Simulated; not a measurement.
# MgC5H15, r2SCAN: a self-consistent calculation at fixed positions

Program: an electronic-structure code (development build), plane waves with its own PAW datasets. The system is an isolated atom, molecule or cluster in a periodic box.

## Input

Lengths are in Å, energies in eV and positions fractional. Keys for the starting density, mixing and convergence are left out.

```yaml
crystal:
  lattice:
    - [15.684996, 0.0, 0.0]
    - [0.0, 15.889424, 0.0]
    - [0.0, 0.0, 15.637743]
  atoms:
    - { symbol: Mg, position: [0.500260147, 0.506904088, 0.510835951] }
    - { symbol: C, position: [0.516330451, 0.613045393, 0.571715023] }
    - { symbol: H, position: [0.564098142, 0.649962895, 0.537676587] }
    - { symbol: H, position: [0.458202543, 0.64741076, 0.57505602] }
    - { symbol: H, position: [0.539076008, 0.603002033, 0.63398017] }
    - { symbol: C, position: [0.569582676, 0.404950634, 0.536126659] }
    - { symbol: H, position: [0.627847475, 0.403044749, 0.500966906] }
    - { symbol: H, position: [0.589069917, 0.410465815, 0.604654088] }
    - { symbol: H, position: [0.536303199, 0.350037105, 0.526149088] }
    - { symbol: C, position: [0.406624929, 0.497514604, 0.421051885] }
    - { symbol: H, position: [0.440731769, 0.512924147, 0.355670767] }
    - { symbol: H, position: [0.384741072, 0.431725855, 0.417583947] }
    - { symbol: H, position: [0.354599271, 0.544685431, 0.434638701] }
    - { symbol: C, position: [0.580111738, 0.541918083, 0.424178944] }
    - { symbol: H, position: [0.645400729, 0.520614858, 0.43971713] }
    - { symbol: H, position: [0.566906905, 0.512388944, 0.359406844] }
    - { symbol: H, position: [0.58582235, 0.611249843, 0.414901162] }
    - { symbol: C, position: [0.414254345, 0.474484938, 0.602275057] }
    - { symbol: H, position: [0.445575265, 0.438216947, 0.644329233] }
    - { symbol: H, position: [0.381952004, 0.528781171, 0.62586521] }
    - { symbol: H, position: [0.365162258, 0.429957653, 0.571053618] }
kpoints:
  mp_grid: { grid: [1, 1, 1], shift: [0.0, 0.0, 0.0] }
magnetization:
  spin_polarized: true
scf:
  occupations: { method: gaussian, width: 0.0176 }
hamiltonian:
  pseudopotentials: { kind: paw }
  xc: r2scan
basis:
  ecutwfc: 500
```

## Result

- Free energy: -3418.0647 eV per cell, -162.7650 eV per atom (its zero depends on the PAW datasets)
- Energy extrapolated to zero smearing: -3418.0647 eV per cell
- Valence electrons: 45
- k-points at the start of the run: 1
- Spin: collinear
- Total spin moment of the cell: about 1.0 μB

Electrons near each atom are the smooth valence density's integral over a sphere (radii in Å: Mg 1.40, C 1.06, H 0.66). The spheres may overlap, only waves up to 11 Å⁻¹ are summed, and the values aren't ionic charges. The spin moments are the program's own, from other spheres that don't overlap.

| Atom | Electrons | Spin moment, μB |
|---|---|---|
| Mg 1 | 10.30 | 0.02 |
| C 2 | 4.47 | -0.09 |
| H 3 | 0.88 | 0.00 |
| H 4 | 0.90 | 0.00 |
| H 5 | 0.92 | 0.00 |
| C 6 | 4.42 | 0.11 |
| H 7 | 0.91 | 0.00 |
| H 8 | 0.83 | 0.00 |
| H 9 | 0.95 | 0.00 |
| C 10 | 4.17 | 0.15 |
| H 11 | 0.77 | 0.00 |
| H 12 | 0.85 | 0.00 |
| H 13 | 0.82 | 0.00 |
| C 14 | 4.34 | 0.06 |
| H 15 | 0.86 | 0.00 |
| H 16 | 0.83 | 0.00 |
| H 17 | 0.84 | 0.01 |
| C 18 | 4.43 | -0.03 |
| H 19 | 0.99 | 0.00 |
| H 20 | 0.90 | 0.00 |
| H 21 | 0.80 | 0.00 |

Long-wave Fourier components of the smooth valence density, as its integral over the cell times exp(-iG·r), in electrons:

| h k l | d, Å | Re | Im |
|---|---|---|---|
| 0 1 0 | 15.889 | -40.1 | 1.63 |
| 1 0 0 | 15.685 | -39.6 | -0.19 |
| 0 0 1 | 15.638 | -39.4 | 2.78 |
| 1 1 0 | 11.162 | 34.8 | -0.95 |
| 1 -1 0 | 11.162 | 35.6 | 2.85 |
| 0 1 1 | 11.146 | 35.5 | -2.94 |
| 0 1 -1 | 11.146 | 34.7 | 0.46 |
| 1 0 1 | 11.074 | 35.8 | -3.34 |
| 1 0 -1 | 11.074 | 33.7 | 2.50 |
| 1 1 1 | 9.085 | -31.9 | 3.42 |
| 1 1 -1 | 9.085 | -29.5 | -1.03 |
| 1 -1 1 | 9.085 | -32.0 | -0.25 |
| 1 -1 -1 | 9.085 | -30.1 | -3.35 |
| 0 2 0 | 7.945 | 28.4 | -1.97 |

This state isn't known to be the ground state.
